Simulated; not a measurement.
# GeTe, r2SCAN: a self-consistent calculation at fixed positions

Program: an electronic-structure code (development build), plane waves with its own PAW datasets. The cell matches entry 1537615 of the Crystallography Open Database, at 1.006 times its volume per atom.

## Input

Lengths are in Å, energies in eV and positions fractional. Keys for the starting density, mixing and convergence are left out.

```yaml
crystal:
  lattice:
    - [0.0, 2.998615, 2.998615]
    - [2.998615, 0.0, 2.998615]
    - [2.998615, 2.998615, 0.0]
  atoms:
    - { symbol: Ge, position: [0.0, 0.0, 0.0] }
    - { symbol: Te, position: [0.5, 0.5, 0.5] }
kpoints:
  mp_grid: { grid: [5, 5, 5], shift: [0.0, 0.0, 0.0] }
magnetization:
  spin_polarized: false
scf:
  occupations: { method: fermi_dirac, width: 0.0346 }
  lower_state_search: "off"
hamiltonian:
  pseudopotentials: { kind: paw }
  xc: r2scan
basis:
  ecutwfc: 500
```

## Result

- Free energy: -11297.7068 eV per cell, -5648.8534 eV per atom (its zero depends on the PAW datasets)
- Energy extrapolated to zero smearing: -11297.7068 eV per cell
- Valence electrons: 30
- k-points at the start of the run: 10
- Spin: not polarised

Electrons near each atom are the smooth valence density's integral over a sphere (radii in Å: Ge 1.40, Te 1.40). The spheres may overlap, only waves up to 11 Å⁻¹ are summed, and the values aren't ionic charges.

| Atom | Electrons |
|---|---|
| Ge 1 | 12.60 |
| Te 2 | 14.07 |

Long-wave Fourier components of the smooth valence density, as its integral over the cell times exp(-iG·r), in electrons:

| h k l | d, Å | Re | Im |
|---|---|---|---|
| 1 1 1 | 3.462 | -0.19 | 0.00 |
| 0 0 1 | 3.462 | -0.19 | 0.00 |
| 0 1 0 | 3.462 | -0.19 | 0.00 |
| 1 0 0 | 3.462 | -0.19 | 0.00 |
| 0 1 1 | 2.999 | 19.0 | 0.00 |
| 1 0 1 | 2.999 | 19.0 | 0.00 |
| 1 1 0 | 2.999 | 19.0 | 0.00 |
| 0 1 -1 | 2.120 | 14.1 | 0.00 |
| 1 0 -1 | 2.120 | 14.1 | 0.00 |
| 1 1 2 | 2.120 | 14.1 | 0.00 |
| 1 2 1 | 2.120 | 14.1 | 0.00 |
| 1 -1 0 | 2.120 | 14.1 | 0.00 |
| 2 1 1 | 2.120 | 14.1 | 0.00 |
| 0 1 2 | 1.808 | 1.56 | 0.00 |

This state isn't known to be the ground state.
